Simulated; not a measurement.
# K2NaAlF6, Hartree-Fock: a self-consistent calculation at fixed positions

Program: an electronic-structure code (development build), plane waves with its own PAW datasets. The cell is strained, with displaced atoms. It was generated, and needn't be a real material.

## Input

Lengths are in Å, energies in eV and positions fractional. Keys for the starting density, mixing and convergence are left out.

```yaml
crystal:
  lattice:
    - [0.043959, 4.041817, 3.952654]
    - [4.070162, 0.001096, 3.995518]
    - [3.997449, 4.011967, 0.073809]
  atoms:
    - { symbol: K, position: [0.238758, 0.256879, 0.226274] }
    - { symbol: K, position: [0.74179, 0.750373, 0.751986] }
    - { symbol: Na, position: [0.491754, 0.492888, 0.511017] }
    - { symbol: Al, position: [0.994644, 0.989691, 0.0075] }
    - { symbol: F, position: [0.806609, 0.211536, 0.215081] }
    - { symbol: F, position: [0.242809, 0.79683, 0.215782] }
    - { symbol: F, position: [0.233144, 0.777549, 0.771366] }
    - { symbol: F, position: [0.756939, 0.221791, 0.808444] }
    - { symbol: F, position: [0.226567, 0.21955, 0.764927] }
    - { symbol: F, position: [0.768262, 0.792849, 0.212422] }
kpoints:
  mp_grid: { grid: [2, 2, 3], shift: [0, 0, 0] }
magnetization:
  spin_polarized: false
scf:
  occupations: { method: gaussian, width: 0.0173 }
hamiltonian:
  pseudopotentials: { kind: paw }
  xc: hf
basis:
  ecutwfc: 420
```

## Result

The hybrid ran on the mesh above. Its free energy and density were then corrected to a 4×4×4 mesh, by adding the change that a PBE run showed between the two meshes.

- Free energy: -9861.9717 eV per cell, -986.1972 eV per atom (its zero depends on the PAW datasets)
- Valence electrons: 72
- k-points at the start of the run: 8
- Spin: not polarised

Electrons near each atom are the smooth valence density's integral over a sphere (radii in Å: K 1.40, Na 1.40, Al 1.40, F 0.96). The spheres may overlap, only waves up to 11 Å⁻¹ are summed, and the values aren't ionic charges.

| Atom | Electrons |
|---|---|
| K 1 | 7.84 |
| K 2 | 7.83 |
| Na 3 | 8.54 |
| Al 4 | 5.50 |
| F 5 | 6.92 |
| F 6 | 6.89 |
| F 7 | 6.89 |
| F 8 | 6.91 |
| F 9 | 6.90 |
| F 10 | 6.93 |

Long-wave Fourier components of the smooth valence density, as the integral over the cell of the density times exp(-iG·r), in electrons:

| h k l | d, Å | Re | Im |
|---|---|---|---|
| 1 1 1 | 4.655 | -1.57 | -0.44 |
| 0 1 0 | 4.653 | 1.99 | -0.50 |
| 1 0 0 | 4.585 | -1.11 | -0.72 |
| 0 0 1 | 4.540 | 2.75 | 0.53 |
| 1 0 1 | 4.026 | 9.14 | -0.78 |
| 0 1 1 | 4.010 | 9.20 | -2.93 |
| 1 1 0 | 3.936 | 8.86 | -1.26 |
| 1 -1 0 | 2.852 | 7.04 | 2.42 |
| 1 2 1 | 2.851 | 6.86 | -0.73 |
| 1 1 2 | 2.831 | 6.79 | 4.84 |
| 2 1 1 | 2.826 | 5.90 | 1.05 |
| 0 1 -1 | 2.803 | 7.65 | 0.76 |
| 1 0 -1 | 2.769 | 6.42 | 3.78 |
| 0 2 1 | 2.438 | -7.17 | -1.10 |

This state isn't known to be the ground state.
